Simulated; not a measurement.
# NdPd3Si, PBE: a self-consistent calculation at fixed positions

Program: an electronic-structure code (development build), plane waves with its own PAW datasets. The cell is a known structure type with other elements put in, then strained and with its atoms displaced. It was generated, and needn't be a real material.

## Input

Lengths are in Å, energies in eV and positions fractional. Keys for the starting density, mixing and convergence are left out.

```yaml
crystal:
  lattice:
    - [4.418932, 0.004745, -0.017232]
    - [0.004745, 4.421, -0.006295]
    - [-0.017232, -0.006295, 4.422793]
  atoms:
    - { symbol: Nd, position: [0.96764, 0.004944, 0.020369] }
    - { symbol: Pd, position: [0.006177, 0.500455, 0.528718] }
    - { symbol: Pd, position: [0.511429, 0.022323, 0.486125] }
    - { symbol: Pd, position: [0.488041, 0.547819, 0.968757] }
    - { symbol: Si, position: [0.492936, 0.503329, 0.540061] }
kpoints:
  mp_grid: { grid: [4, 4, 4], shift: [0.5, 0.5, 0.5] }
magnetization:
  spin_polarized: false
scf:
  occupations: { method: fermi_dirac }
  lower_state_search: "off"
hamiltonian:
  pseudopotentials: { kind: paw }
  xc: pbe
basis:
  ecutwfc: 420
```

## Result

- Free energy: -28884.5908 eV per cell, -5776.9182 eV per atom (its zero depends on the PAW datasets)
- Energy extrapolated to zero smearing: -28884.2593 eV per cell
- Valence electrons: 72
- k-points at the start of the run: 32
- Spin: not polarised

Electrons near each atom are the smooth valence density's integral over a sphere (radii in Å: Nd 1.40, Pd 1.40, Si 1.40). The spheres may overlap, only waves up to 11 Å⁻¹ are summed, and the values aren't ionic charges.

| Atom | Electrons |
|---|---|
| Nd 1 | 11.51 |
| Pd 2 | 17.64 |
| Pd 3 | 17.63 |
| Pd 4 | 17.76 |
| Si 5 | 5.68 |

Long-wave Fourier components of the smooth valence density, as its integral over the cell times exp(-iG·r), in electrons:

| h k l | d, Å | Re | Im |
|---|---|---|---|
| 0 0 1 | 4.423 | -7.39 | 3.59 |
| 0 1 0 | 4.421 | -6.88 | 2.07 |
| 1 0 0 | 4.419 | -7.51 | 1.21 |
| 1 0 -1 | 3.138 | -4.33 | 0.53 |
| 0 1 -1 | 3.131 | -2.42 | 11.7 |
| 1 1 0 | 3.129 | -4.07 | 1.60 |
| 0 1 1 | 3.122 | -4.23 | -1.77 |
| 1 -1 0 | 3.122 | -4.95 | 5.70 |
| 1 0 1 | 3.114 | -3.28 | -0.20 |
| 1 1 -1 | 2.563 | 33.2 | -4.45 |
| 1 -1 -1 | 2.555 | 34.2 | 4.63 |
| 1 -1 1 | 2.546 | 32.6 | 5.57 |
| 1 1 1 | 2.545 | 34.3 | -3.34 |
| 0 0 2 | 2.211 | 28.2 | 0.62 |

This state isn't known to be the ground state.
